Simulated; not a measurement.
# CaMg2As2, PBE: a self-consistent calculation at fixed positions

Program: an electronic-structure code (development build), plane waves with its own PAW datasets. The cell is strained, with displaced atoms. It was generated, and needn't be a real material.

## Input

Lengths are in Å, energies in eV and positions fractional. Keys for the starting density, mixing and convergence are left out.

```yaml
crystal:
  lattice:
    - [2.152364, 3.704728, 0.01084]
    - [-2.08957, 3.668474, 0.003569]
    - [0.011944, 0.013667, 6.894347]
  atoms:
    - { symbol: Ca, position: [0.950558, 0.99518, 0.985256] }
    - { symbol: Mg, position: [0.322948, 0.346733, 0.63751] }
    - { symbol: Mg, position: [0.735467, 0.583739, 0.38465] }
    - { symbol: As, position: [0.335901, 0.293944, 0.248332] }
    - { symbol: As, position: [0.653542, 0.622825, 0.741679] }
kpoints:
  mp_grid: { grid: [5, 5, 3], shift: [0.5, 0.5, 0.5] }
magnetization:
  spin_polarized: false
scf:
  occupations: { method: methfessel_paxton, width: 0.0136 }
  lower_state_search: "off"
hamiltonian:
  pseudopotentials: { kind: paw }
  xc: pbe
basis:
  ecutwfc: 420
```

## Result

- Free energy: -15380.6782 eV per cell, -3076.1356 eV per atom (its zero depends on the PAW datasets)
- Energy extrapolated to zero smearing: -15380.6782 eV per cell
- Valence electrons: 60
- k-points at the start of the run: 38
- Spin: not polarised

Electrons near each atom are the smooth valence density's integral over a sphere (radii in Å: Ca 1.40, Mg 1.40, As 1.40). The spheres may overlap, only waves up to 11 Å⁻¹ are summed, and the values aren't ionic charges.

| Atom | Electrons |
|---|---|
| Ca 1 | 8.47 |
| Mg 2 | 9.21 |
| Mg 3 | 9.20 |
| As 4 | 14.27 |
| As 5 | 14.39 |

Long-wave Fourier components of the smooth valence density, as the integral over the cell of the density times exp(-iG·r), in electrons:

| h k l | d, Å | Re | Im |
|---|---|---|---|
| 0 0 1 | 6.894 | -4.72 | 1.61 |
| 1 0 0 | 3.704 | -10.4 | 2.36 |
| 1 1 0 | 3.686 | -10.6 | -1.06 |
| 0 1 0 | 3.650 | -15.9 | -5.27 |
| 0 0 2 | 3.447 | -16.2 | -0.19 |
| 1 0 1 | 3.269 | 0.23 | -2.02 |
| 1 0 -1 | 3.256 | 16.9 | 2.20 |
| 1 1 1 | 3.256 | 19.1 | 8.91 |
| 1 1 -1 | 3.245 | 1.40 | -1.99 |
| 0 1 -1 | 3.227 | 24.4 | 4.01 |
| 0 1 1 | 3.224 | 3.11 | -2.33 |
| 1 0 2 | 2.530 | 2.54 | 7.27 |
| 1 1 2 | 2.523 | 22.5 | 3.69 |
| 1 0 -2 | 2.517 | 26.2 | -0.32 |

This state isn't known to be the ground state.
